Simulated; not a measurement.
# Hg2Gd2Cs2Se6, a composed functional: a self-consistent calculation at fixed positions

Program: an electronic-structure code (development build), plane waves with its own PAW datasets. The cell is a slab in vacuum. It was generated, and needn't be a real material.

## Input

Lengths are in Å, energies in eV and positions fractional. Keys for the starting density, mixing and convergence are left out.

```yaml
crystal:
  lattice:
    - [4.124893, 0.0, 0.0]
    - [0.157155, -10.43247, 0.0]
    - [0.0, 0.0, 15.995475]
  atoms:
    - { symbol: Hg, position: [0.764706, 0.728912, 0.348006] }
    - { symbol: Hg, position: [0.75842, 0.242426, 0.279524] }
    - { symbol: Gd, position: [0.267732, 0.996323, 0.301809] }
    - { symbol: Gd, position: [0.268816, 0.508394, 0.319327] }
    - { symbol: Cs, position: [0.828436, 0.749842, 0.088512] }
    - { symbol: Cs, position: [0.321368, 0.255671, 0.061226] }
    - { symbol: Se, position: [0.676518, 0.955835, 0.433432] }
    - { symbol: Se, position: [0.800462, 0.448661, 0.186779] }
    - { symbol: Se, position: [0.83305, 0.022059, 0.194123] }
    - { symbol: Se, position: [0.776112, 0.533865, 0.410235] }
    - { symbol: Se, position: [0.360852, 0.742128, 0.253385] }
    - { symbol: Se, position: [0.311337, 0.249005, 0.374786] }
kpoints:
  mp_grid: { grid: [5, 2, 1], shift: [0.5, 0.5, 0.0] }
magnetization:
  spin_polarized: false
scf:
  occupations: { method: fermi_dirac }
  lower_state_search: standard
hamiltonian:
  pseudopotentials: { kind: paw }
  xc: { exchange: r2scan, correlation: pbe }
basis:
  ecutwfc: 500
```

## Result

- Free energy: -90573.6267 eV per cell, -7547.8022 eV per atom (its zero depends on the PAW datasets)
- Energy extrapolated to zero smearing: -90573.5083 eV per cell
- Valence electrons: 190
- k-points at the start of the run: 5
- Spin: not polarised

Electrons near each atom are the smooth valence density's integral over a sphere (radii in Å: Hg 1.40, Gd 1.40, Cs 1.40, Se 1.40). The spheres may overlap, only waves up to 11 Å⁻¹ are summed, and the values aren't ionic charges.

| Atom | Electrons |
|---|---|
| Hg 1 | 19.00 |
| Hg 2 | 18.76 |
| Gd 3 | 15.93 |
| Gd 4 | 16.06 |
| Cs 5 | 6.72 |
| Cs 6 | 6.69 |
| Se 7 | 14.98 |
| Se 8 | 15.14 |
| Se 9 | 15.28 |
| Se 10 | 15.57 |
| Se 11 | 15.54 |
| Se 12 | 15.22 |

Long-wave Fourier components of the smooth valence density, as its integral over the cell times exp(-iG·r), in electrons:

| h k l | d, Å | Re | Im |
|---|---|---|---|
| 0 0 1 | 15.995 | -40.9 | -147 |
| 0 1 0 | 10.432 | -2.14 | 1.60 |
| 0 1 1 | 8.738 | 1.80 | -4.65 |
| 0 1 -1 | 8.738 | 0.89 | -9.55 |
| 0 0 2 | 7.998 | -59.0 | 54.2 |
| 0 1 2 | 6.347 | -5.86 | -3.73 |
| 0 1 -2 | 6.347 | 6.28 | 8.25 |
| 0 0 3 | 5.332 | 35.7 | -0.97 |
| 0 2 0 | 5.216 | 5.78 | -1.76 |
| 0 2 1 | 4.959 | -14.0 | 1.05 |
| 0 2 -1 | 4.959 | -7.80 | 6.60 |
| 0 1 3 | 4.748 | -5.03 | 8.62 |
| 0 1 -3 | 4.748 | -13.0 | -6.41 |
| 0 2 2 | 4.369 | 11.8 | 0.45 |

This state isn't known to be the ground state.
